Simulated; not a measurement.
# F6YCs2Fe, a composed functional: a self-consistent calculation at fixed positions

Program: an electronic-structure code (development build), plane waves with its own PAW datasets. The cell is a known structure type with other elements put in, then strained and with its atoms displaced. It was generated, and needn't be a real material.

## Input

Lengths are in Å, energies in eV and positions fractional. Keys for the starting density, mixing and convergence are left out.

```yaml
crystal:
  lattice:
    - [0.009885, 4.432485, 4.526441]
    - [4.379815, 0.074773, 4.461554]
    - [4.392943, 4.380725, 0.061646]
  atoms:
    - { symbol: F, position: [0.749624, 0.247245, 0.255874] }
    - { symbol: F, position: [0.248359, 0.745851, 0.252971] }
    - { symbol: F, position: [0.24849, 0.754373, 0.746539] }
    - { symbol: F, position: [0.749297, 0.246102, 0.750153] }
    - { symbol: F, position: [0.251655, 0.249017, 0.750062] }
    - { symbol: F, position: [0.748172, 0.748983, 0.24226] }
    - { symbol: "Y", position: [0.00245, 0.998152, 0.999623] }
    - { symbol: Cs, position: [0.249866, 0.248517, 0.251918] }
    - { symbol: Cs, position: [0.749142, 0.754697, 0.750397] }
    - { symbol: Fe, position: [0.499622, 0.497138, 0.506813] }
kpoints:
  mp_grid: { grid: [4, 4, 4], shift: [0.0, 0.0, 0.5] }
magnetization:
  spin_polarized: false
scf:
  occupations: { method: fermi_dirac }
  lower_state_search: "off"
hamiltonian:
  pseudopotentials: { kind: paw }
  xc: { exchange: rpbe, correlation: lda }
basis:
  ecutwfc: 420
```

## Result

- Free energy: -24828.6195 eV per cell, -2482.8619 eV per atom (its zero depends on the PAW datasets)
- Energy extrapolated to zero smearing: -24828.5115 eV per cell
- Valence electrons: 87
- k-points at the start of the run: 32
- Spin: not polarised

Electrons near each atom are the smooth valence density's integral over a sphere (radii in Å: F 0.96, Y 1.40, Cs 1.40, Fe 1.40). The spheres may overlap, only waves up to 11 Å⁻¹ are summed, and the values aren't ionic charges.

| Atom | Electrons |
|---|---|
| F 1 | 6.75 |
| F 2 | 6.76 |
| F 3 | 6.76 |
| F 4 | 6.76 |
| F 5 | 6.75 |
| F 6 | 6.75 |
| Y 7 | 9.02 |
| Cs 8 | 6.77 |
| Cs 9 | 6.77 |
| Fe 10 | 15.31 |

Long-wave Fourier components of the smooth valence density, as its integral over the cell times exp(-iG·r), in electrons:

| h k l | d, Å | Re | Im |
|---|---|---|---|
| 1 1 1 | 5.141 | -6.91 | 0.29 |
| 1 0 0 | 5.125 | -6.18 | -0.14 |
| 0 0 1 | 5.047 | -6.33 | 0.62 |
| 0 1 0 | 5.027 | -5.60 | -0.16 |
| 1 1 0 | 4.462 | 23.1 | 0.66 |
| 0 1 1 | 4.381 | 23.0 | 0.69 |
| 1 0 1 | 4.368 | 23.0 | -0.27 |
| 2 1 1 | 3.167 | 12.8 | -1.12 |
| 1 0 -1 | 3.127 | 12.5 | 0.81 |
| 1 2 1 | 3.125 | 12.5 | 0.10 |
| 1 1 2 | 3.102 | 12.3 | -0.27 |
| 1 -1 0 | 3.085 | 12.3 | -0.23 |
| 0 1 -1 | 3.077 | 12.2 | 0.58 |
| 2 2 1 | 2.703 | -5.47 | 0.01 |

This state isn't known to be the ground state.
